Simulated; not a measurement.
# Cr2O8V2, r2SCAN: a self-consistent calculation at fixed positions

Program: an electronic-structure code (development build), plane waves with its own PAW datasets. The cell matches entry 1537316 of the Crystallography Open Database, at 1.000 times its volume per atom.

## Input

Lengths are in Å, energies in eV and positions fractional. Keys for the starting density, mixing and convergence are left out.

```yaml
crystal:
  lattice:
    - [2.784, 4.104, 0.0]
    - [2.784, -4.104, 0.0]
    - [0.0, 0.0, -5.977]
  atoms:
    - { symbol: Cr, position: [0.0, 0.0, 0.0] }
    - { symbol: Cr, position: [0.0, 0.0, 0.5] }
    - { symbol: O, position: [0.241, 0.759, 0.974] }
    - { symbol: O, position: [0.759, 0.241, 0.474] }
    - { symbol: O, position: [0.759, 0.241, 0.026] }
    - { symbol: O, position: [0.241, 0.759, 0.526] }
    - { symbol: O, position: [0.726, 0.776, 0.75] }
    - { symbol: O, position: [0.274, 0.224, 0.25] }
    - { symbol: O, position: [0.776, 0.726, 0.25] }
    - { symbol: O, position: [0.224, 0.274, 0.75] }
    - { symbol: V, position: [0.355, 0.645, 0.75] }
    - { symbol: V, position: [0.645, 0.355, 0.25] }
kpoints:
  mp_grid: { grid: [4, 4, 3], shift: [0.5, 0.5, 0.0] }
magnetization:
  spin_polarized: false
scf:
  occupations: { method: fermi_dirac }
  lower_state_search: "off"
hamiltonian:
  pseudopotentials: { kind: paw }
  xc: r2scan
basis:
  ecutwfc: 500
```

## Result

- Free energy: -17152.0514 eV per cell, -1429.3376 eV per atom (its zero depends on the PAW datasets)
- Energy extrapolated to zero smearing: -17151.8275 eV per cell
- Valence electrons: 102
- k-points at the start of the run: 12
- Spin: not polarised

Electrons near each atom are the smooth valence density's integral over a sphere (radii in Å: Cr 1.40, O 0.95, V 1.40). The spheres may overlap, only waves up to 11 Å⁻¹ are summed, and the values aren't ionic charges.

| Atom | Electrons |
|---|---|
| Cr 1 | 13.69 |
| Cr 2 | 13.69 |
| O 3 | 5.80 |
| O 4 | 5.80 |
| O 5 | 5.80 |
| O 6 | 5.80 |
| O 7 | 5.80 |
| O 8 | 5.80 |
| O 9 | 5.80 |
| O 10 | 5.80 |
| V 11 | 15.39 |
| V 12 | 15.39 |

Long-wave Fourier components of the smooth valence density, as its integral over the cell times exp(-iG·r), in electrons:

| h k l | d, Å | Re | Im |
|---|---|---|---|
| 0 1 0 | 4.608 | 11.4 | 0.00 |
| 1 0 0 | 4.608 | 11.4 | 0.00 |
| 1 -1 0 | 4.104 | 15.7 | 0.00 |
| 0 1 1 | 3.649 | -17.7 | 0.00 |
| 0 1 -1 | 3.649 | 17.7 | 0.00 |
| 1 0 1 | 3.649 | 17.7 | 0.00 |
| 1 0 -1 | 3.649 | -17.7 | 0.00 |
| 1 -1 1 | 3.383 | -22.5 | 0.00 |
| 1 -1 -1 | 3.383 | 22.5 | 0.00 |
| 0 0 2 | 2.989 | 1.02 | 0.00 |
| 1 1 0 | 2.784 | 32.9 | 0.00 |
| 0 1 2 | 2.507 | 25.8 | 0.00 |
| 0 1 -2 | 2.507 | 25.8 | 0.00 |
| 1 0 2 | 2.507 | 25.8 | 0.00 |

This state isn't known to be the ground state.
